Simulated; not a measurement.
# Er2Sb2, PBE: a self-consistent calculation at fixed positions

Program: an electronic-structure code (development build), plane waves with its own PAW datasets. The cell is strained, with displaced atoms. It was generated, and needn't be a real material.

## Input

Lengths are in Å, energies in eV and positions fractional. Keys for the starting density, mixing and convergence are left out.

```yaml
crystal:
  lattice:
    - [-6.041387, 3.24373, 3.207295]
    - [2.992703, 0.00529, 3.146022]
    - [3.017607, 3.25717, -0.019614]
  atoms:
    - { symbol: Er, position: [0.997151, 0.009596, 0.002488] }
    - { symbol: Er, position: [0.49221, 0.507443, 0.45589] }
    - { symbol: Sb, position: [0.294554, 0.678293, 0.728906] }
    - { symbol: Sb, position: [0.719599, 0.192757, 0.209652] }
kpoints:
  mp_grid: { grid: [3, 5, 5], shift: [0.0, 0.5, 0.5] }
magnetization:
  spin_polarized: false
scf:
  occupations: { method: fermi_dirac }
  lower_state_search: "off"
hamiltonian:
  pseudopotentials: { kind: paw }
  xc: pbe
basis:
  ecutwfc: 420
```

## Result

- Free energy: -37143.5497 eV per cell, -9285.8874 eV per atom (its zero depends on the PAW datasets)
- Energy extrapolated to zero smearing: -37142.9974 eV per cell
- Valence electrons: 74
- k-points at the start of the run: 38
- Spin: not polarised

Electrons near each atom are the smooth valence density's integral over a sphere (radii in Å: Er 1.40, Sb 1.40). The spheres may overlap, only waves up to 11 Å⁻¹ are summed, and the values aren't ionic charges.

| Atom | Electrons |
|---|---|
| Er 1 | 19.89 |
| Er 2 | 20.15 |
| Sb 3 | 13.32 |
| Sb 4 | 13.25 |

Long-wave Fourier components of the smooth valence density, as its integral over the cell times exp(-iG·r), in electrons:

| h k l | d, Å | Re | Im |
|---|---|---|---|
| 1 0 0 | 7.276 | -6.36 | -0.34 |
| 0 0 1 | 3.892 | 1.87 | -4.61 |
| 0 1 0 | 3.794 | -0.95 | -0.59 |
| 1 -1 -1 | 3.663 | 3.80 | 1.73 |
| 1 0 -1 | 3.644 | 12.2 | 1.68 |
| 2 0 0 | 3.638 | 14.0 | 3.82 |
| 0 1 1 | 3.612 | 14.9 | -9.16 |
| 1 -1 0 | 3.604 | 14.4 | 11.4 |
| 1 0 1 | 3.252 | 47.7 | 7.63 |
| 1 1 0 | 3.166 | 47.1 | 5.84 |
| 2 -1 -1 | 3.013 | 41.1 | -10.5 |
| 1 1 1 | 2.929 | 4.21 | -2.51 |
| 2 -1 0 | 2.860 | 7.51 | -4.70 |
| 2 0 -1 | 2.859 | 6.74 | 1.34 |

This state isn't known to be the ground state.
